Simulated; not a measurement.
# Hg2I4, PBE: a self-consistent calculation at fixed positions

Program: an electronic-structure code (development build), plane waves with its own PAW datasets. The cell is strained, with displaced atoms. It was generated, and needn't be a real material.

## Input

Lengths are in Å, energies in eV and positions fractional. Keys for the starting density, mixing and convergence are left out.

```yaml
crystal:
  lattice:
    - [4.484818, 0.006346, -0.002205]
    - [0.006346, 4.486971, -0.011946]
    - [-0.006224, -0.033716, 12.54616]
  atoms:
    - { symbol: Hg, position: [0.26013, 0.76372, 0.251695] }
    - { symbol: Hg, position: [0.756836, 0.203736, 0.755306] }
    - { symbol: I, position: [0.251811, 0.257289, 0.378228] }
    - { symbol: I, position: [0.278668, 0.236101, 0.914959] }
    - { symbol: I, position: [0.713245, 0.771891, 0.60448] }
    - { symbol: I, position: [0.744631, 0.772081, 0.094363] }
kpoints:
  mp_grid: { grid: [4, 4, 2], shift: [0.5, 0.5, 0.5] }
magnetization:
  spin_polarized: false
scf:
  occupations: { method: fermi_dirac }
  lower_state_search: "off"
hamiltonian:
  pseudopotentials: { kind: paw }
  xc: pbe
basis:
  ecutwfc: 420
```

## Result

- Free energy: -57680.0098 eV per cell, -9613.3350 eV per atom (its zero depends on the PAW datasets)
- Energy extrapolated to zero smearing: -57680.0096 eV per cell
- Valence electrons: 108
- k-points at the start of the run: 16
- Spin: not polarised

Electrons near each atom are the smooth valence density's integral over a sphere (radii in Å: Hg 1.40, I 1.40). The spheres may overlap, only waves up to 11 Å⁻¹ are summed, and the values aren't ionic charges.

| Atom | Electrons |
|---|---|
| Hg 1 | 18.51 |
| Hg 2 | 18.44 |
| I 3 | 15.08 |
| I 4 | 15.01 |
| I 5 | 15.05 |
| I 6 | 15.03 |

Long-wave Fourier components of the smooth valence density, as the integral over the cell of the density times exp(-iG·r), in electrons:

| h k l | d, Å | Re | Im |
|---|---|---|---|
| 0 0 1 | 12.546 | 3.37 | -2.17 |
| 0 0 2 | 6.273 | -18.2 | 1.23 |
| 0 1 0 | 4.487 | 10.1 | 0.44 |
| 1 0 0 | 4.485 | -6.27 | -0.10 |
| 0 1 -1 | 4.232 | -25.5 | -6.08 |
| 1 0 -1 | 4.224 | 33.7 | 0.78 |
| 1 0 1 | 4.222 | -33.5 | -1.16 |
| 0 1 1 | 4.218 | 28.6 | 2.23 |
| 0 0 3 | 4.182 | 9.22 | 2.58 |
| 0 1 -2 | 3.659 | -48.4 | 3.06 |
| 1 0 -2 | 3.650 | -44.6 | 0.30 |
| 1 0 2 | 3.647 | 41.5 | 2.29 |
| 0 1 2 | 3.640 | 40.6 | -1.74 |
| 1 1 0 | 3.176 | -16.5 | 2.98 |

This state isn't known to be the ground state.
